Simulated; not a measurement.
# EuF2, r2SCAN: a self-consistent calculation at fixed positions

Program: an electronic-structure code (development build), plane waves with its own PAW datasets. The cell is a known structure type with other elements put in, at an estimated volume. It was generated, and needn't be a real material.

## Input

Lengths are in Å, energies in eV and positions fractional. Keys for the starting density, mixing and convergence are left out.

```yaml
crystal:
  lattice:
    - [0.0, 2.91128354, 2.91128354]
    - [2.91128354, 0.0, 2.91128354]
    - [2.91128354, 2.91128354, 0.0]
  atoms:
    - { symbol: Eu, position: [0.0, 0.0, 0.0], spin: 7.0 }
    - { symbol: F, position: [0.25, 0.25, 0.25] }
    - { symbol: F, position: [0.75, 0.75, 0.75] }
kpoints:
  mp_grid: { grid: [5, 5, 5], shift: [0.0, 0.0, 0.0] }
magnetization:
  spin_polarized: true
scf:
  occupations: { method: fermi_dirac }
hamiltonian:
  pseudopotentials: { kind: paw }
  xc: r2scan
basis:
  ecutwfc: 500
```

## Result

- Free energy: -10406.2080 eV per cell, -3468.7360 eV per atom (its zero depends on the PAW datasets)
- Energy extrapolated to zero smearing: -10406.2037 eV per cell
- Valence electrons: 31
- k-points at the start of the run: 10
- Spin: collinear
- Total spin moment of the cell: about 7.0 μB

Electrons near each atom are the smooth valence density's integral over a sphere (radii in Å: Eu 1.40, F 0.96). The spheres may overlap, only waves up to 11 Å⁻¹ are summed, and the values aren't ionic charges. The spin moments are the program's own, from other spheres that don't overlap.

| Atom | Electrons | Spin moment, μB |
|---|---|---|
| Eu 1 | 14.83 | 6.78 |
| F 2 | 6.75 | -0.01 |
| F 3 | 6.75 | -0.01 |

Long-wave Fourier components of the smooth valence density, as its integral over the cell times exp(-iG·r), in electrons:

| h k l | d, Å | Re | Im |
|---|---|---|---|
| 0 0 1 | 3.362 | 10.8 | 0.00 |
| 0 1 0 | 3.362 | 10.8 | 0.00 |
| 1 0 0 | 3.362 | 10.8 | 0.00 |
| 1 1 1 | 3.362 | 10.8 | 0.00 |
| 0 1 1 | 2.911 | -1.34 | 0.00 |
| 1 0 1 | 2.911 | -1.34 | 0.00 |
| 1 1 0 | 2.911 | -1.34 | 0.00 |
| 1 2 1 | 2.059 | 14.7 | 0.00 |
| 2 1 1 | 2.059 | 14.7 | 0.00 |
| 0 1 -1 | 2.059 | 14.7 | 0.00 |
| 1 0 -1 | 2.059 | 14.7 | 0.00 |
| 1 1 2 | 2.059 | 14.7 | 0.00 |
| 1 -1 0 | 2.059 | 14.7 | 0.00 |
| 0 1 2 | 1.756 | 4.82 | 0.00 |

This state isn't known to be the ground state.
